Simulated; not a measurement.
# Cu2FeC6N6, PBE: a self-consistent calculation at fixed positions

Program: an electronic-structure code (development build), plane waves with its own PAW datasets. The cell is disordered. It was generated, and needn't be a real material.

## Input

Lengths are in Å, energies in eV and positions fractional. Keys for the starting density, mixing and convergence are left out.

```yaml
crystal:
  lattice:
    - [5.915668, 0.105469, -0.099333]
    - [-0.333635, 6.334724, -0.716565]
    - [-0.436161, 0.068941, 7.23744]
  atoms:
    - { symbol: Cu, position: [0.987108, 0.881785, 0.575685] }
    - { symbol: Cu, position: [0.687673, 0.427901, 0.522373] }
    - { symbol: Fe, position: [0.656878, 0.771529, 0.908228] }
    - { symbol: C, position: [0.398196, 0.888683, 0.225424] }
    - { symbol: C, position: [0.964265, 0.267173, 0.813689] }
    - { symbol: C, position: [0.088745, 0.263457, 0.135974] }
    - { symbol: C, position: [0.246899, 0.561517, 0.397805] }
    - { symbol: C, position: [0.266427, 0.187645, 0.429489] }
    - { symbol: C, position: [0.778001, 0.072975, 0.260017] }
    - { symbol: "N", position: [0.409556, 0.493655, 0.10616] }
    - { symbol: "N", position: [0.539238, 0.022044, 0.616474] }
    - { symbol: "N", position: [0.245843, 0.997445, 0.923946] }
    - { symbol: "N", position: [0.219872, 0.56789, 0.810056] }
    - { symbol: "N", position: [0.631587, 0.219718, 0.981664] }
    - { symbol: "N", position: [0.012829, 0.745774, 0.189145] }
kpoints:
  mp_grid: { grid: [3, 3, 3], shift: [0.0, 0.5, 0.0] }
magnetization:
  spin_polarized: false
scf:
  occupations: { method: gaussian, width: 0.0128 }
  lower_state_search: "off"
hamiltonian:
  pseudopotentials: { kind: paw }
  xc: pbe
basis:
  ecutwfc: 420
```

## Result

- Free energy: -21471.6198 eV per cell, -1431.4413 eV per atom (its zero depends on the PAW datasets)
- Energy extrapolated to zero smearing: -21471.6187 eV per cell
- Valence electrons: 108
- k-points at the start of the run: 14
- Spin: not polarised

Electrons near each atom are the smooth valence density's integral over a sphere (radii in Å: Cu 1.40, Fe 1.40, C 1.06, N 1.02). The spheres may overlap, only waves up to 11 Å⁻¹ are summed, and the values aren't ionic charges.

| Atom | Electrons |
|---|---|
| Cu 1 | 17.74 |
| Cu 2 | 17.74 |
| Fe 3 | 14.59 |
| C 4 | 2.84 |
| C 5 | 2.86 |
| C 6 | 2.86 |
| C 7 | 2.88 |
| C 8 | 2.90 |
| C 9 | 2.88 |
| N 10 | 4.08 |
| N 11 | 4.10 |
| N 12 | 4.07 |
| N 13 | 4.06 |
| N 14 | 4.06 |
| N 15 | 4.10 |

Long-wave Fourier components of the smooth valence density, as its integral over the cell times exp(-iG·r), in electrons:

| h k l | d, Å | Re | Im |
|---|---|---|---|
| 0 0 1 | 7.192 | -10.9 | 11.6 |
| 0 1 0 | 6.347 | 3.43 | 11.8 |
| 1 0 0 | 5.895 | 0.82 | 15.7 |
| 0 1 -1 | 5.020 | 11.2 | 1.34 |
| 1 0 -1 | 4.750 | -3.04 | -9.38 |
| 0 1 1 | 4.534 | -4.61 | 10.2 |
| 1 -1 0 | 4.410 | 13.2 | -12.6 |
| 1 0 1 | 4.389 | -21.8 | -6.53 |
| 1 1 0 | 4.234 | 12.7 | 2.66 |
| 1 1 -1 | 3.868 | -25.2 | -3.84 |
| 1 -1 1 | 3.778 | -0.49 | 33.6 |
| 1 -1 -1 | 3.741 | -3.83 | 22.8 |
| 0 0 2 | 3.596 | 25.8 | -5.93 |
| 1 1 1 | 3.463 | -19.7 | -7.08 |

This state isn't known to be the ground state.
